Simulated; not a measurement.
# Nb, PBE: a self-consistent calculation at fixed positions

Program: an electronic-structure code (development build), plane waves with its own PAW datasets. The cell is a known structure type with other elements put in, then strained and with its atoms displaced. It was generated, and needn't be a real material.

## Input

Lengths are in Å, energies in eV and positions fractional. Keys for the starting density, mixing and convergence are left out.

```yaml
crystal:
  lattice:
    - [-1.614777, 1.618151, 1.595851]
    - [1.615861, -1.617085, 1.59587]
    - [1.607433, 1.609742, -1.594786]
  atoms:
    - { symbol: Nb, position: [0.990667, 0.098045, 0.105429] }
kpoints:
  mp_grid: { grid: [8, 8, 8], shift: [0.0, 0.0, 0.0] }
magnetization:
  spin_polarized: false
scf:
  occupations: { method: tetrahedron }
  lower_state_search: "off"
hamiltonian:
  pseudopotentials: { kind: paw }
  xc: pbe
basis:
  ecutwfc: 420
```

## Result

- Free energy: -4552.2503 eV per cell, -4552.2503 eV per atom (its zero depends on the PAW datasets)
- Valence electrons: 13
- k-points at the start of the run: 260
- Spin: not polarised

Electrons near each atom are the smooth valence density's integral over a sphere (radii in Å: Nb 1.40). The spheres may overlap, only waves up to 11 Å⁻¹ are summed, and the values aren't ionic charges.

| Atom | Electrons |
|---|---|
| Nb 1 | 11.71 |

Long-wave Fourier components of the smooth valence density, as its integral over the cell times exp(-iG·r), in electrons:

| h k l | d, Å | Re | Im |
|---|---|---|---|
| 1 -1 0 | 2.286 | 3.67 | 2.93 |
| 0 0 1 | 2.276 | 3.67 | -2.86 |
| 1 0 0 | 2.270 | 4.64 | 0.27 |
| 0 1 -1 | 2.269 | 4.63 | 0.21 |
| 0 1 0 | 2.269 | 3.79 | -2.68 |
| 1 0 -1 | 2.267 | 3.48 | 3.06 |
| 1 -1 1 | 1.614 | 2.23 | 0.03 |
| 1 -1 -1 | 1.612 | 0.51 | 2.16 |
| 1 1 -1 | 1.596 | 2.15 | 0.23 |
| 2 -1 0 | 1.317 | 0.80 | 0.72 |
| 1 -2 1 | 1.317 | 0.87 | 0.63 |
| 1 -2 0 | 1.316 | 0.30 | 1.03 |
| 2 -1 -1 | 1.316 | 0.19 | 1.06 |
| 1 0 1 | 1.313 | 0.88 | -0.60 |

This state isn't known to be the ground state.
